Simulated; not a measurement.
# S8Yb4Cd2, PBE: a self-consistent calculation at fixed positions

Program: an electronic-structure code (development build), plane waves with its own PAW datasets. The cell is strained, with displaced atoms. It was generated, and needn't be a real material.

## Input

Lengths are in Å, energies in eV and positions fractional. Keys for the starting density, mixing and convergence are left out.

```yaml
crystal:
  lattice:
    - [-0.044811, 5.483198, 5.500122]
    - [5.462858, -0.099064, 5.554375]
    - [5.362297, 5.436892, 0.001496]
  atoms:
    - { symbol: S, position: [0.319153, 0.432171, 0.386233] }
    - { symbol: S, position: [0.403516, 0.866391, 0.848547] }
    - { symbol: S, position: [0.380174, 0.354504, 0.880537] }
    - { symbol: S, position: [0.849829, 0.389758, 0.897391] }
    - { symbol: S, position: [0.83506, 0.376769, 0.410498] }
    - { symbol: S, position: [0.875605, 0.875263, 0.864178] }
    - { symbol: S, position: [0.389219, 0.856702, 0.349852] }
    - { symbol: S, position: [0.838626, 0.878367, 0.419061] }
    - { symbol: Yb, position: [0.636009, 0.606248, 0.631436] }
    - { symbol: Yb, position: [0.143491, 0.608628, 0.62036] }
    - { symbol: Yb, position: [0.624767, 0.623329, 0.13556] }
    - { symbol: Yb, position: [0.625828, 0.112781, 0.63276] }
    - { symbol: Cd, position: [0.991682, 0.025198, 0.987558] }
    - { symbol: Cd, position: [0.243358, 0.266631, 0.227074] }
kpoints:
  mp_grid: { grid: [3, 3, 3], shift: [0.0, 0.0, 0.0] }
magnetization:
  spin_polarized: false
scf:
  occupations: { method: fermi_dirac }
  lower_state_search: "off"
hamiltonian:
  pseudopotentials: { kind: paw }
  xc: pbe
basis:
  ecutwfc: 420
```

## Result

- Free energy: -78922.2728 eV per cell, -5637.3052 eV per atom (its zero depends on the PAW datasets)
- Energy extrapolated to zero smearing: -78921.9123 eV per cell
- Valence electrons: 184
- k-points at the start of the run: 14
- Spin: not polarised

Electrons near each atom are the smooth valence density's integral over a sphere (radii in Å: S 1.32, Yb 1.40, Cd 1.40). The spheres may overlap, only waves up to 11 Å⁻¹ are summed, and the values aren't ionic charges.

| Atom | Electrons |
|---|---|
| S 1 | 5.52 |
| S 2 | 5.38 |
| S 3 | 5.56 |
| S 4 | 5.48 |
| S 5 | 5.48 |
| S 6 | 5.38 |
| S 7 | 5.39 |
| S 8 | 5.42 |
| Yb 9 | 22.14 |
| Yb 10 | 22.22 |
| Yb 11 | 22.14 |
| Yb 12 | 22.16 |
| Cd 13 | 18.77 |
| Cd 14 | 18.89 |

Long-wave Fourier components of the smooth valence density, as its integral over the cell times exp(-iG·r), in electrons:

| h k l | d, Å | Re | Im |
|---|---|---|---|
| 0 1 0 | 6.437 | -18.3 | 9.28 |
| 1 0 0 | 6.354 | -14.5 | 15.0 |
| 1 1 1 | 6.284 | -16.0 | -14.5 |
| 0 0 1 | 6.281 | -11.5 | 15.8 |
| 1 1 0 | 5.526 | -0.41 | -0.70 |
| 1 0 1 | 5.508 | -2.65 | -1.10 |
| 0 1 1 | 5.433 | 5.89 | -2.02 |
| 1 -1 0 | 3.920 | 29.9 | 10.0 |
| 0 1 -1 | 3.920 | 29.8 | -9.53 |
| 1 2 1 | 3.894 | 31.2 | -4.37 |
| 2 1 1 | 3.883 | 31.0 | 4.27 |
| 1 0 -1 | 3.855 | 31.3 | -1.10 |
| 1 1 2 | 3.818 | 30.1 | 9.12 |
| 1 -1 1 | 3.354 | 42.4 | -37.6 |

This state isn't known to be the ground state.
